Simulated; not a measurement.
# V2As2, r2SCAN +U: a self-consistent calculation at fixed positions

Program: an electronic-structure code (development build), plane waves with its own PAW datasets. The cell is a known structure type with other elements put in, at an estimated volume. It was generated, and needn't be a real material.

## Input

Lengths are in Å, energies in eV and positions fractional. Keys for the starting density, mixing and convergence are left out.

```yaml
crystal:
  lattice:
    - [5.20367654, 2.60183827, 2.60183827]
    - [2.60183827, 5.20367654, 2.60183827]
    - [2.60183827, 2.60183827, 5.20367654]
  atoms:
    - { symbol: V, position: [0.0, 0.0, 0.0], spin: 2.0 }
    - { symbol: V, position: [0.5, 0.5, 0.5], spin: -2.0 }
    - { symbol: As, position: [0.25, 0.25, 0.25] }
    - { symbol: As, position: [0.75, 0.75, 0.75] }
kpoints:
  mp_grid: { grid: [6, 6, 6], shift: [0.0, 0.0, 0.0] }
magnetization:
  spin_polarized: true
scf:
  occupations: { method: fermi_dirac }
hamiltonian:
  pseudopotentials: { kind: paw }
  xc: r2scan
  hubbard:
    projectors: all-electron-ortho-atomic
    sites: [{ species: V, l: d, u_eff: 2.33 }]
basis:
  ecutwfc: 500
```

## Result

- Free energy: -15561.7720 eV per cell, -3890.4430 eV per atom (its zero depends on the PAW datasets)
- Energy extrapolated to zero smearing: -15561.7558 eV per cell
- Valence electrons: 56
- k-points at the start of the run: 112 (the crystal's symmetry wasn't imposed)
- Spin: collinear
- Total spin moment of the cell: about 0.0 μB

Electrons near each atom are the smooth valence density's integral over a sphere (radii in Å: V 1.40, As 1.40). The spheres may overlap, only waves up to 11 Å⁻¹ are summed, and the values aren't ionic charges. The spin moments are the program's own, from other spheres that don't overlap.

| Atom | Electrons | Spin moment, μB |
|---|---|---|
| V 1 | 12.03 | 2.18 |
| V 2 | 12.03 | -2.18 |
| As 3 | 14.35 | 0.00 |
| As 4 | 14.35 | 0.00 |

Long-wave Fourier components of the smooth valence density, as the integral over the cell of the density times exp(-iG·r), in electrons:

| h k l | d, Å | Re | Im |
|---|---|---|---|
| 0 1 1 | 3.004 | -3.65 | 0.00 |
| 1 0 1 | 3.004 | -3.61 | 0.00 |
| 1 1 0 | 3.004 | -3.61 | 0.00 |
| 2 2 2 | 3.004 | -3.64 | 0.00 |
| 1 1 2 | 2.602 | 33.1 | 0.00 |
| 1 2 1 | 2.602 | 33.1 | 0.00 |
| 2 1 1 | 2.602 | 32.9 | 0.00 |
| 0 1 -1 | 1.840 | 23.5 | 0.00 |
| 1 0 -1 | 1.840 | 23.4 | 0.00 |
| 1 -1 0 | 1.840 | 23.4 | 0.00 |
| 2 3 3 | 1.840 | 23.4 | 0.00 |
| 3 2 3 | 1.840 | 23.3 | 0.00 |
| 3 3 2 | 1.840 | 23.3 | 0.00 |
| 0 0 2 | 1.569 | -2.33 | 0.00 |

This state isn't known to be the ground state.
